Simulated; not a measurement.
# Mn2, PBE: a self-consistent calculation at fixed positions

Program: an electronic-structure code (development build), plane waves with its own PAW datasets. The system is an isolated atom, molecule or cluster in a periodic box.

## Input

Lengths are in Å, energies in eV and positions fractional. Keys for the starting density, mixing and convergence are left out.

```yaml
crystal:
  lattice:
    - [7.94412, 0.0, 0.0]
    - [0.0, 7.633335, 0.0]
    - [0.0, 0.0, 11.080126]
  atoms:
    - { symbol: Mn, position: [0.138665, 0.759807, 0.949566] }
    - { symbol: Mn, position: [0.123248, 0.583532, 0.70952] }
kpoints:
  mp_grid: { grid: [1, 1, 1], shift: [0.0, 0.0, 0.0] }
magnetization:
  spin_polarized: false
scf:
  occupations: { method: fermi_dirac }
  lower_state_search: "off"
hamiltonian:
  pseudopotentials: { kind: paw }
  xc: pbe
basis:
  ecutwfc: 420
```

## Result

- Free energy: -7783.8500 eV per cell, -3891.9250 eV per atom (its zero depends on the PAW datasets)
- Energy extrapolated to zero smearing: -7783.3594 eV per cell
- Valence electrons: 30
- k-points at the start of the run: 1
- Spin: not polarised

Electrons near each atom are the smooth valence density's integral over a sphere (radii in Å: Mn 1.40). The spheres may overlap, only waves up to 11 Å⁻¹ are summed, and the values aren't ionic charges.

| Atom | Electrons |
|---|---|
| Mn 1 | 13.74 |
| Mn 2 | 13.74 |

Long-wave Fourier components of the smooth valence density, as its integral over the cell times exp(-iG·r), in electrons:

| h k l | d, Å | Re | Im |
|---|---|---|---|
| 0 0 1 | 11.080 | 10.2 | 18.7 |
| 1 0 0 | 7.944 | 19.0 | -20.5 |
| 0 1 0 | 7.633 | -11.2 | 21.0 |
| 1 0 1 | 6.456 | 18.5 | 4.68 |
| 1 0 -1 | 6.456 | -6.60 | -19.7 |
| 0 1 1 | 6.286 | -7.40 | 0.06 |
| 0 1 -1 | 6.286 | 14.5 | 22.1 |
| 0 0 2 | 5.540 | -1.11 | 1.73 |
| 1 1 0 | 5.504 | 7.05 | 20.5 |
| 1 -1 0 | 5.504 | -22.3 | -5.82 |
| 1 1 1 | 4.929 | -3.88 | 4.25 |
| 1 1 -1 | 4.929 | 24.8 | 4.24 |
| 1 -1 1 | 4.929 | -5.97 | -24.0 |
| 1 -1 -1 | 4.929 | -5.56 | 5.90 |

This state isn't known to be the ground state.
